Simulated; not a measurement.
# NCH5, HSE06: a self-consistent calculation at fixed positions

Program: an electronic-structure code (development build), plane waves with its own PAW datasets. The system is an isolated atom, molecule or cluster in a periodic box.

## Input

Lengths are in Å, energies in eV and positions fractional. Keys for the starting density, mixing and convergence are left out.

```yaml
crystal:
  lattice:
    - [10.848638, 0.0, 0.0]
    - [0.0, 10.656815, 0.0]
    - [0.0, 0.0, 10.949623]
  atoms:
    - { symbol: "N", position: [0.551283696, 0.473394685, 0.450361328], spin: 0.5 }
    - { symbol: C, position: [0.455209545, 0.517171346, 0.536411567], spin: 0.5 }
    - { symbol: H, position: [0.508827168, 0.431152606, 0.380379604], spin: 0.0 }
    - { symbol: H, position: [0.602197325, 0.406599802, 0.494453386], spin: 0.0 }
    - { symbol: H, position: [0.408174306, 0.593400198, 0.494074926], spin: 0.0 }
    - { symbol: H, position: [0.397802675, 0.442233027, 0.558645603], spin: 0.0 }
    - { symbol: H, position: [0.502254175, 0.549676556, 0.619620396], spin: 0.0 }
kpoints:
  mp_grid: { grid: [1, 1, 1], shift: [0, 0, 0] }
magnetization:
  spin_polarized: true
scf:
  occupations: { method: fermi_dirac }
hamiltonian:
  pseudopotentials: { kind: paw }
  xc: hse06
basis:
  ecutwfc: 420
total_charge: 1
```

## Result

- Free energy: -707.8684 eV per cell, -101.1241 eV per atom (its zero depends on the PAW datasets)
- Valence electrons: 13
- k-points at the start of the run: 1
- Spin: collinear
- Total spin moment of the cell: about 1.0 μB

Electrons near each atom are the smooth valence density's integral over a sphere (radii in Å: N 1.02, C 1.06, H 0.66). The spheres may overlap, only waves up to 11 Å⁻¹ are summed, and the values aren't ionic charges. The spin moments are the program's own, from other spheres that don't overlap.

| Atom | Electrons | Spin moment, μB |
|---|---|---|
| N 1 | 5.22 | 0.23 |
| C 2 | 4.73 | 0.01 |
| H 3 | 0.97 | 0.00 |
| H 4 | 0.93 | 0.00 |
| H 5 | 0.89 | 0.01 |
| H 6 | 0.90 | 0.05 |
| H 7 | 0.85 | 0.01 |

Long-wave Fourier components of the smooth valence density, as its integral over the cell times exp(-iG·r), in electrons:

| h k l | d, Å | Re | Im |
|---|---|---|---|
| 0 0 1 | 10.950 | -11.8 | -0.25 |
| 1 0 0 | 10.849 | -11.8 | -0.04 |
| 0 1 0 | 10.657 | -12.1 | -0.63 |
| 1 0 1 | 7.707 | 11.5 | 0.31 |
| 1 0 -1 | 7.707 | 9.75 | -0.19 |
| 0 1 1 | 7.637 | 10.4 | 0.80 |
| 0 1 -1 | 7.637 | 11.6 | 0.34 |
| 1 1 0 | 7.602 | 11.6 | 0.56 |
| 1 -1 0 | 7.602 | 10.3 | -0.52 |
| 1 1 1 | 6.245 | -10.8 | -0.89 |
| 1 1 -1 | 6.245 | -10.3 | -0.15 |
| 1 -1 1 | 6.245 | -10.7 | 0.36 |
| 1 -1 -1 | 6.245 | -7.84 | 0.53 |
| 0 0 2 | 5.475 | 8.76 | 0.50 |

This state isn't known to be the ground state.
